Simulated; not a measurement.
# KZnF3Sb2Na2Ti2O, PBE: a self-consistent calculation at fixed positions

Program: an electronic-structure code (development build), plane waves with its own PAW datasets. The cell is a stack of two films. It was generated, and needn't be a real material.

## Input

Lengths are in Å, energies in eV and positions fractional. Keys for the starting density, mixing and convergence are left out.

```yaml
crystal:
  lattice:
    - [4.076672, -0.002104, 0.009868]
    - [-0.002104, 4.061823, 0.010445]
    - [0.030754, 0.032553, 12.61338]
  atoms:
    - { symbol: K, position: [0.685626, 0.020579, 0.076498] }
    - { symbol: Zn, position: [0.129878, 0.572656, 0.220358] }
    - { symbol: F, position: [0.666779, 0.507726, 0.238846] }
    - { symbol: F, position: [0.122543, 0.028559, 0.219799] }
    - { symbol: F, position: [0.1302, 0.48833, 0.07676] }
    - { symbol: Sb, position: [0.710105, 0.813024, 0.491067] }
    - { symbol: Sb, position: [0.734472, 0.796792, 0.830435] }
    - { symbol: Na, position: [0.199987, 0.315224, 0.902945] }
    - { symbol: Na, position: [0.179353, 0.379474, 0.43023] }
    - { symbol: Ti, position: [0.23402, 0.781532, 0.658691] }
    - { symbol: Ti, position: [0.733432, 0.32204, 0.651312] }
    - { symbol: O, position: [0.275766, 0.294802, 0.66539] }
kpoints:
  mp_grid: { grid: [5, 5, 2], shift: [0.0, 0.0, 0.5] }
magnetization:
  spin_polarized: false
scf:
  occupations: { method: cold, width: 0.0566 }
  lower_state_search: "off"
hamiltonian:
  pseudopotentials: { kind: paw }
  xc: pbe
basis:
  ecutwfc: 420
```

## Result

- Free energy: -28797.5186 eV per cell, -2399.7932 eV per atom (its zero depends on the PAW datasets)
- Energy extrapolated to zero smearing: -28797.5172 eV per cell
- Valence electrons: 120
- k-points at the start of the run: 25
- Spin: not polarised

Electrons near each atom are the smooth valence density's integral over a sphere (radii in Å: K 1.40, Zn 1.40, F 0.96, Sb 1.40, Na 1.40, Ti 1.40, O 0.95). The spheres may overlap, only waves up to 11 Å⁻¹ are summed, and the values aren't ionic charges.

| Atom | Electrons |
|---|---|
| K 1 | 7.88 |
| Zn 2 | 11.92 |
| F 3 | 6.70 |
| F 4 | 6.73 |
| F 5 | 6.74 |
| Sb 6 | 13.29 |
| Sb 7 | 13.25 |
| Na 8 | 8.38 |
| Na 9 | 8.41 |
| Ti 10 | 11.14 |
| Ti 11 | 11.24 |
| O 12 | 5.77 |

Long-wave Fourier components of the smooth valence density, as its integral over the cell times exp(-iG·r), in electrons:

| h k l | d, Å | Re | Im |
|---|---|---|---|
| 0 0 1 | 12.613 | -6.53 | 5.08 |
| 0 0 2 | 6.307 | -11.1 | -16.9 |
| 0 0 3 | 4.204 | -11.7 | 8.62 |
| 1 0 0 | 4.077 | 10.4 | -1.47 |
| 0 1 0 | 4.062 | -13.0 | 7.01 |
| 1 0 1 | 3.885 | -3.11 | -13.3 |
| 1 0 -1 | 3.874 | 13.1 | 6.43 |
| 0 1 1 | 3.872 | 0.15 | 4.57 |
| 0 1 -1 | 3.861 | 1.57 | -12.7 |
| 1 0 2 | 3.431 | -9.19 | 5.41 |
| 0 1 2 | 3.423 | 4.00 | -2.24 |
| 1 0 -2 | 3.416 | 0.04 | 7.10 |
| 0 1 -2 | 3.407 | 9.66 | -4.73 |
| 0 0 4 | 3.153 | -2.85 | 20.0 |

This state isn't known to be the ground state.
